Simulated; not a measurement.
# Rb2I6Pt, r2SCAN: a self-consistent calculation at fixed positions

Program: an electronic-structure code (development build), plane waves with its own PAW datasets. The cell is strained, with displaced atoms. It was generated, and needn't be a real material.

## Input

Lengths are in Å, energies in eV and positions fractional. Keys for the starting density, mixing and convergence are left out.

```yaml
crystal:
  lattice:
    - [-0.135535, 5.815154, 5.647234]
    - [5.716471, -0.18989, 5.70159]
    - [5.534977, 5.688016, -0.008397]
  atoms:
    - { symbol: Rb, position: [0.249558, 0.243835, 0.218778] }
    - { symbol: Rb, position: [0.663232, 0.81646, 0.78486] }
    - { symbol: I, position: [0.24694, 0.227498, 0.787947] }
    - { symbol: I, position: [0.804644, 0.741289, 0.237496] }
    - { symbol: I, position: [0.804079, 0.206686, 0.249106] }
    - { symbol: I, position: [0.219951, 0.757396, 0.73697] }
    - { symbol: I, position: [0.213834, 0.827754, 0.233091] }
    - { symbol: I, position: [0.8369, 0.198142, 0.753171] }
    - { symbol: Pt, position: [0.970818, 0.012607, 0.047886] }
kpoints:
  mp_grid: { grid: [3, 3, 3], shift: [0.5, 0.0, 0.5] }
magnetization:
  spin_polarized: false
scf:
  occupations: { method: gaussian, width: 0.0637 }
  lower_state_search: "off"
hamiltonian:
  pseudopotentials: { kind: paw }
  xc: r2scan
basis:
  ecutwfc: 500
```

## Result

- Free energy: -64266.0866 eV per cell, -7140.6763 eV per atom (its zero depends on the PAW datasets)
- Energy extrapolated to zero smearing: -64266.0866 eV per cell
- Valence electrons: 138
- k-points at the start of the run: 14
- Spin: not polarised

Electrons near each atom are the smooth valence density's integral over a sphere (radii in Å: Rb 1.40, I 1.40, Pt 1.40). The spheres may overlap, only waves up to 11 Å⁻¹ are summed, and the values aren't ionic charges.

| Atom | Electrons |
|---|---|
| Rb 1 | 7.46 |
| Rb 2 | 7.45 |
| I 3 | 15.10 |
| I 4 | 15.14 |
| I 5 | 15.39 |
| I 6 | 15.07 |
| I 7 | 15.19 |
| I 8 | 15.17 |
| Pt 9 | 17.39 |

Long-wave Fourier components of the smooth valence density, as the integral over the cell of the density times exp(-iG·r), in electrons:

| h k l | d, Å | Re | Im |
|---|---|---|---|
| 0 1 0 | 6.787 | 37.3 | -2.13 |
| 1 0 0 | 6.702 | 36.4 | -1.54 |
| 0 0 1 | 6.510 | 23.7 | -4.88 |
| 1 1 1 | 6.498 | 12.2 | -4.02 |
| 1 0 1 | 5.840 | 31.9 | -10.2 |
| 0 1 1 | 5.687 | 29.5 | -8.27 |
| 1 1 0 | 5.678 | 30.2 | -3.55 |
| 1 -1 0 | 4.191 | 5.71 | 7.36 |
| 0 1 -1 | 4.093 | 2.17 | 1.05 |
| 2 1 1 | 4.050 | 2.19 | 19.0 |
| 1 2 1 | 4.034 | -4.04 | -14.9 |
| 1 0 -1 | 4.003 | -3.28 | 9.10 |
| 1 1 2 | 3.967 | -2.91 | -10.4 |
| 1 -1 1 | 3.572 | 2.84 | -2.89 |

This state isn't known to be the ground state.
